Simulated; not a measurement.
# Cu2Al2S4, PBE: a self-consistent calculation at fixed positions

Program: an electronic-structure code (development build), plane waves with its own PAW datasets. The cell is a known structure type with other elements put in, at an estimated volume. It was generated, and needn't be a real material.

## Input

Lengths are in Å, energies in eV and positions fractional. Keys for the starting density, mixing and convergence are left out.

```yaml
crystal:
  lattice:
    - [3.313194, 0.0, 0.0]
    - [-1.656597, 2.869316, 0.0]
    - [0.0, 0.0, 13.248899]
  atoms:
    - { symbol: Cu, position: [0.3333, 0.6667, 0.25] }
    - { symbol: Cu, position: [0.6666, 0.3333, 0.75] }
    - { symbol: Al, position: [0.0, 0.0, 0.0] }
    - { symbol: Al, position: [0.0, 0.0, 0.5] }
    - { symbol: S, position: [0.3333, 0.6667, 0.0843] }
    - { symbol: S, position: [0.6666, 0.3333, 0.5843] }
    - { symbol: S, position: [0.3333, 0.6667, 0.4157] }
    - { symbol: S, position: [0.6667, 0.3334, 0.9157] }
kpoints:
  mp_grid: { grid: [6, 6, 2], shift: [0.0, 0.0, 0.0] }
magnetization:
  spin_polarized: false
scf:
  occupations: { method: gaussian, width: 0.0765 }
  lower_state_search: "off"
hamiltonian:
  pseudopotentials: { kind: paw }
  xc: pbe
basis:
  ecutwfc: 420
```

## Result

- Free energy: -17936.7317 eV per cell, -2242.0915 eV per atom (its zero depends on the PAW datasets)
- Energy extrapolated to zero smearing: -17936.7317 eV per cell
- Valence electrons: 68
- k-points at the start of the run: 40
- Spin: not polarised

Electrons near each atom are the smooth valence density's integral over a sphere (radii in Å: Cu 1.40, Al 1.40, S 1.32). The spheres may overlap, only waves up to 11 Å⁻¹ are summed, and the values aren't ionic charges.

| Atom | Electrons |
|---|---|
| Cu 1 | 18.53 |
| Cu 2 | 18.53 |
| Al 3 | 3.40 |
| Al 4 | 3.40 |
| S 5 | 5.81 |
| S 6 | 5.81 |
| S 7 | 5.81 |
| S 8 | 5.81 |

Long-wave Fourier components of the smooth valence density, as the integral over the cell of the density times exp(-iG·r), in electrons:

| h k l | d, Å | Re | Im |
|---|---|---|---|
| 0 0 2 | 6.624 | -21.4 | 0.00 |
| 0 0 4 | 3.312 | 25.3 | 0.00 |
| 0 1 0 | 2.869 | -18.3 | 0.00 |
| 1 0 0 | 2.869 | -18.3 | -0.01 |
| 1 -1 0 | 2.869 | -18.3 | -0.01 |
| 0 1 1 | 2.804 | 28.6 | 0.00 |
| 0 1 -1 | 2.804 | -28.6 | 0.00 |
| 1 0 1 | 2.804 | -28.6 | -0.01 |
| 1 0 -1 | 2.804 | 28.6 | 0.01 |
| 1 -1 1 | 2.804 | 28.6 | 0.01 |
| 1 -1 -1 | 2.804 | -28.6 | -0.01 |
| 0 1 2 | 2.633 | 12.1 | 0.00 |
| 0 1 -2 | 2.633 | 12.1 | 0.00 |
| 1 0 2 | 2.633 | 12.2 | 0.00 |

This state isn't known to be the ground state.
